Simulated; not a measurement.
# LuRhAl4Si2, PBEsol: a self-consistent calculation at fixed positions

Program: an electronic-structure code (development build), plane waves with its own PAW datasets. The cell is a known structure type with other elements put in, at an estimated volume. It was generated, and needn't be a real material.

## Input

Lengths are in Å, energies in eV and positions fractional. Keys for the starting density, mixing and convergence are left out.

```yaml
crystal:
  lattice:
    - [4.065082, 0.0, 0.0]
    - [0.0, 4.065082, 0.0]
    - [0.0, 0.0, 8.068837]
  atoms:
    - { symbol: Lu, position: [0.0, 0.0, 0.5] }
    - { symbol: Rh, position: [0.0, 0.0, 0.0] }
    - { symbol: Al, position: [0.0, 0.5, 0.168] }
    - { symbol: Al, position: [0.5, 0.0, 0.168] }
    - { symbol: Al, position: [0.0, 0.5, 0.832] }
    - { symbol: Al, position: [0.5, 0.0, 0.832] }
    - { symbol: Si, position: [0.5, 0.5, 0.3574] }
    - { symbol: Si, position: [0.5, 0.5, 0.6426] }
kpoints:
  mp_grid: { grid: [5, 5, 3], shift: [0.5, 0.5, 0.0] }
magnetization:
  spin_polarized: false
scf:
  occupations: { method: cold, width: 0.0262 }
  lower_state_search: "off"
hamiltonian:
  pseudopotentials: { kind: paw }
  xc: pbesol
basis:
  ecutwfc: 420
```

## Result

- Free energy: -24295.1182 eV per cell, -3036.8898 eV per atom (its zero depends on the PAW datasets)
- Energy extrapolated to zero smearing: -24295.1178 eV per cell
- Valence electrons: 62
- k-points at the start of the run: 12
- Spin: not polarised

Electrons near each atom are the smooth valence density's integral over a sphere (radii in Å: Lu 1.40, Rh 1.40, Al 1.40, Si 1.40). The spheres may overlap, only waves up to 11 Å⁻¹ are summed, and the values aren't ionic charges.

| Atom | Electrons |
|---|---|
| Lu 1 | 22.82 |
| Rh 2 | 16.87 |
| Al 3 | 2.44 |
| Al 4 | 2.44 |
| Al 5 | 2.44 |
| Al 6 | 2.44 |
| Si 7 | 3.64 |
| Si 8 | 3.64 |

Long-wave Fourier components of the smooth valence density, as its integral over the cell times exp(-iG·r), in electrons:

| h k l | d, Å | Re | Im |
|---|---|---|---|
| 0 0 1 | 8.069 | -6.92 | 0.00 |
| 0 1 0 | 4.065 | 29.0 | 0.00 |
| 1 0 0 | 4.065 | 29.0 | 0.00 |
| 0 0 2 | 4.034 | 29.5 | 0.00 |
| 0 1 1 | 3.630 | -4.41 | 0.00 |
| 0 1 -1 | 3.630 | -4.41 | 0.00 |
| 1 0 1 | 3.630 | -4.41 | 0.00 |
| 1 0 -1 | 3.630 | -4.41 | 0.00 |
| 1 1 0 | 2.874 | 27.3 | 0.00 |
| 1 -1 0 | 2.874 | 27.3 | 0.00 |
| 0 1 2 | 2.864 | 27.3 | 0.00 |
| 0 1 -2 | 2.864 | 27.3 | 0.00 |
| 1 0 2 | 2.864 | 27.3 | 0.00 |
| 1 0 -2 | 2.864 | 27.3 | 0.00 |

This state isn't known to be the ground state.
